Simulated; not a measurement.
# Rb3F6Tl, PBE: a self-consistent calculation at fixed positions

Program: an electronic-structure code (development build), plane waves with its own PAW datasets. The cell is strained, with displaced atoms. It was generated, and needn't be a real material.

## Input

Lengths are in Å, energies in eV and positions fractional. Keys for the starting density, mixing and convergence are left out.

```yaml
crystal:
  lattice:
    - [0.012762, 6.516375, -0.019295]
    - [6.447956, 0.012762, 0.045882]
    - [3.19723, 3.2785, -4.628875]
  atoms:
    - { symbol: Rb, position: [0.50769, 0.50436, 0.00658] }
    - { symbol: F, position: [0.217982, 0.197241, 0.572145] }
    - { symbol: F, position: [0.778398, 0.779922, 0.447252] }
    - { symbol: Rb, position: [0.757476, 0.256467, 0.498108] }
    - { symbol: Rb, position: [0.235497, 0.75395, 0.510188] }
    - { symbol: F, position: [0.991439, 0.29993, 0.996028] }
    - { symbol: F, position: [0.288287, 0.003362, 0.007948] }
    - { symbol: F, position: [0.019661, 0.714946, 0.989038] }
    - { symbol: F, position: [0.721891, 0.991362, 0.00749] }
    - { symbol: Tl, position: [0.009087, 0.993748, 0.020157] }
kpoints:
  mp_grid: { grid: [4, 4, 4], shift: [0.0, 0.5, 0.0] }
magnetization:
  spin_polarized: false
scf:
  occupations: { method: fermi_dirac }
  lower_state_search: "off"
hamiltonian:
  pseudopotentials: { kind: paw }
  xc: pbe
basis:
  ecutwfc: 420
```

## Result

- Free energy: -26098.4487 eV per cell, -2609.8449 eV per atom (its zero depends on the PAW datasets)
- Energy extrapolated to zero smearing: -26098.4487 eV per cell
- Valence electrons: 82
- k-points at the start of the run: 32
- Spin: not polarised

Electrons near each atom are the smooth valence density's integral over a sphere (radii in Å: Rb 1.40, F 0.96, Tl 1.40). The spheres may overlap, only waves up to 11 Å⁻¹ are summed, and the values aren't ionic charges.

| Atom | Electrons |
|---|---|
| Rb 1 | 7.46 |
| F 2 | 6.73 |
| F 3 | 6.77 |
| Rb 4 | 7.48 |
| Rb 5 | 7.49 |
| F 6 | 6.80 |
| F 7 | 6.88 |
| F 8 | 6.81 |
| F 9 | 6.79 |
| Tl 10 | 12.82 |

Long-wave Fourier components of the smooth valence density, as its integral over the cell times exp(-iG·r), in electrons:

| h k l | d, Å | Re | Im |
|---|---|---|---|
| 1 0 1 | 5.349 | 16.1 | -0.91 |
| 0 1 0 | 5.331 | 16.5 | 1.20 |
| 1 0 0 | 5.319 | 17.4 | -0.57 |
| 0 1 1 | 5.261 | 14.2 | -0.79 |
| 0 0 1 | 4.642 | 17.1 | -0.41 |
| 1 1 1 | 4.592 | 10.3 | -1.01 |
| 1 -1 0 | 4.574 | 9.36 | -2.41 |
| 1 -1 1 | 3.282 | 5.08 | -0.41 |
| 1 1 0 | 3.274 | 6.00 | -1.23 |
| 2 0 1 | 3.258 | 33.7 | -1.80 |
| 1 1 2 | 3.255 | 4.57 | -2.56 |
| 1 -1 -1 | 3.235 | 3.87 | 1.22 |
| 0 2 1 | 3.224 | 34.3 | -0.41 |
| 0 1 -1 | 2.805 | 4.51 | 1.11 |

This state isn't known to be the ground state.
